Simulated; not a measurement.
# Hg2SeCl6, a composed functional: a self-consistent calculation at fixed positions

Program: an electronic-structure code (development build), plane waves with its own PAW datasets. The cell is a crystal's, with a point defect. It was generated, and needn't be a real material.

## Input

Lengths are in Å, energies in eV and positions fractional. Keys for the starting density, mixing and convergence are left out.

```yaml
crystal:
  lattice:
    - [-0.088264, 4.973416, 4.874127]
    - [4.868335, -0.069997, 4.855859]
    - [4.969421, 5.056235, -0.171083]
  atoms:
    - { symbol: Hg, position: [0.250987, 0.256401, 0.237798] }
    - { symbol: Hg, position: [0.73829, 0.755, 0.749368] }
    - { symbol: Se, position: [0.999103, 0.993701, 0.006039] }
    - { symbol: Cl, position: [0.758146, 0.240667, 0.248142] }
    - { symbol: Cl, position: [0.239644, 0.755903, 0.238849] }
    - { symbol: Cl, position: [0.231152, 0.766622, 0.766333] }
    - { symbol: Cl, position: [0.753153, 0.231617, 0.770948] }
    - { symbol: Cl, position: [0.257491, 0.232525, 0.763187] }
    - { symbol: Cl, position: [0.752505, 0.774626, 0.234132] }
kpoints:
  mp_grid: { grid: [3, 3, 3], shift: [0.0, 0.5, 0.0] }
magnetization:
  spin_polarized: false
scf:
  occupations: { method: fermi_dirac }
  lower_state_search: "off"
hamiltonian:
  pseudopotentials: { kind: paw }
  xc: { exchange: r2scan, correlation: pbe }
basis:
  ecutwfc: 500
```

## Result

- Free energy: -39633.0907 eV per cell, -4403.6767 eV per atom (its zero depends on the PAW datasets)
- Energy extrapolated to zero smearing: -39633.0077 eV per cell
- Valence electrons: 98
- k-points at the start of the run: 14
- Spin: not polarised

Electrons near each atom are the smooth valence density's integral over a sphere (radii in Å: Hg 1.40, Se 1.40, Cl 1.28). The spheres may overlap, only waves up to 11 Å⁻¹ are summed, and the values aren't ionic charges.

| Atom | Electrons |
|---|---|
| Hg 1 | 18.26 |
| Hg 2 | 18.27 |
| Se 3 | 14.89 |
| Cl 4 | 6.17 |
| Cl 5 | 6.16 |
| Cl 6 | 6.19 |
| Cl 7 | 6.15 |
| Cl 8 | 6.16 |
| Cl 9 | 6.20 |

Long-wave Fourier components of the smooth valence density, as its integral over the cell times exp(-iG·r), in electrons:

| h k l | d, Å | Re | Im |
|---|---|---|---|
| 0 0 1 | 5.896 | 18.1 | -0.51 |
| 1 0 0 | 5.768 | 13.8 | 0.08 |
| 0 1 0 | 5.736 | 17.1 | 0.43 |
| 1 1 1 | 5.630 | 15.8 | 0.02 |
| 1 0 1 | 5.048 | -8.67 | -3.18 |
| 0 1 1 | 4.960 | -8.67 | 0.56 |
| 1 1 0 | 4.946 | -8.71 | 2.04 |
| 0 1 -1 | 3.588 | 31.5 | -1.39 |
| 1 0 -1 | 3.571 | 31.2 | 0.45 |
| 1 1 2 | 3.541 | 31.2 | 2.21 |
| 1 -1 0 | 3.535 | 31.1 | 1.14 |
| 2 1 1 | 3.480 | 30.8 | 2.34 |
| 1 2 1 | 3.438 | 30.8 | 2.20 |
| 1 0 2 | 3.072 | 9.77 | -0.81 |

This state isn't known to be the ground state.
